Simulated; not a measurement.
# Ge2Nb, PBE: a self-consistent calculation at fixed positions

Program: an electronic-structure code (development build), plane waves with its own PAW datasets. The cell is a known structure type with other elements put in, at an estimated volume. It was generated, and needn't be a real material.

## Input

Lengths are in Å, energies in eV and positions fractional. Keys for the starting density, mixing and convergence are left out.

```yaml
crystal:
  lattice:
    - [1.858831, 3.219585, 0.0]
    - [-1.858831, 3.219585, 0.0]
    - [0.0, 0.0, 3.982694]
  atoms:
    - { symbol: Ge, position: [0.3333, 0.3334, 0.5] }
    - { symbol: Ge, position: [0.6666, 0.6667, 0.5] }
    - { symbol: Nb, position: [0.0, 0.0, 0.0] }
kpoints:
  mp_grid: { grid: [6, 6, 5], shift: [0.0, 0.0, 0.5] }
magnetization:
  spin_polarized: false
scf:
  occupations: { method: fermi_dirac }
  lower_state_search: "off"
hamiltonian:
  pseudopotentials: { kind: paw }
  xc: pbe
basis:
  ecutwfc: 420
```

## Result

- Free energy: -13138.5804 eV per cell, -4379.5268 eV per atom (its zero depends on the PAW datasets)
- Energy extrapolated to zero smearing: -13138.5262 eV per cell
- Valence electrons: 41
- k-points at the start of the run: 39
- Spin: not polarised

Electrons near each atom are the smooth valence density's integral over a sphere (radii in Å: Ge 1.40, Nb 1.40). The spheres may overlap, only waves up to 11 Å⁻¹ are summed, and the values aren't ionic charges.

| Atom | Electrons |
|---|---|
| Ge 1 | 14.00 |
| Ge 2 | 14.00 |
| Nb 3 | 11.26 |

Long-wave Fourier components of the smooth valence density, as the integral over the cell of the density times exp(-iG·r), in electrons:

| h k l | d, Å | Re | Im |
|---|---|---|---|
| 0 0 1 | 3.983 | -13.4 | 0.00 |
| 0 1 0 | 3.220 | -2.76 | 0.00 |
| 1 0 0 | 3.220 | -2.76 | 0.00 |
| 1 1 0 | 3.220 | -2.76 | 0.00 |
| 0 1 1 | 2.504 | 14.0 | 0.00 |
| 0 1 -1 | 2.504 | 14.0 | 0.00 |
| 1 0 1 | 2.504 | 14.0 | 0.00 |
| 1 0 -1 | 2.504 | 14.0 | 0.00 |
| 1 1 1 | 2.504 | 14.0 | 0.00 |
| 1 1 -1 | 2.504 | 14.0 | 0.00 |
| 0 0 2 | 1.991 | 18.2 | 0.00 |
| 1 -1 0 | 1.859 | 16.9 | 0.01 |
| 1 2 0 | 1.859 | 16.9 | 0.00 |
| 2 1 0 | 1.859 | 16.9 | 0.00 |

This state isn't known to be the ground state.
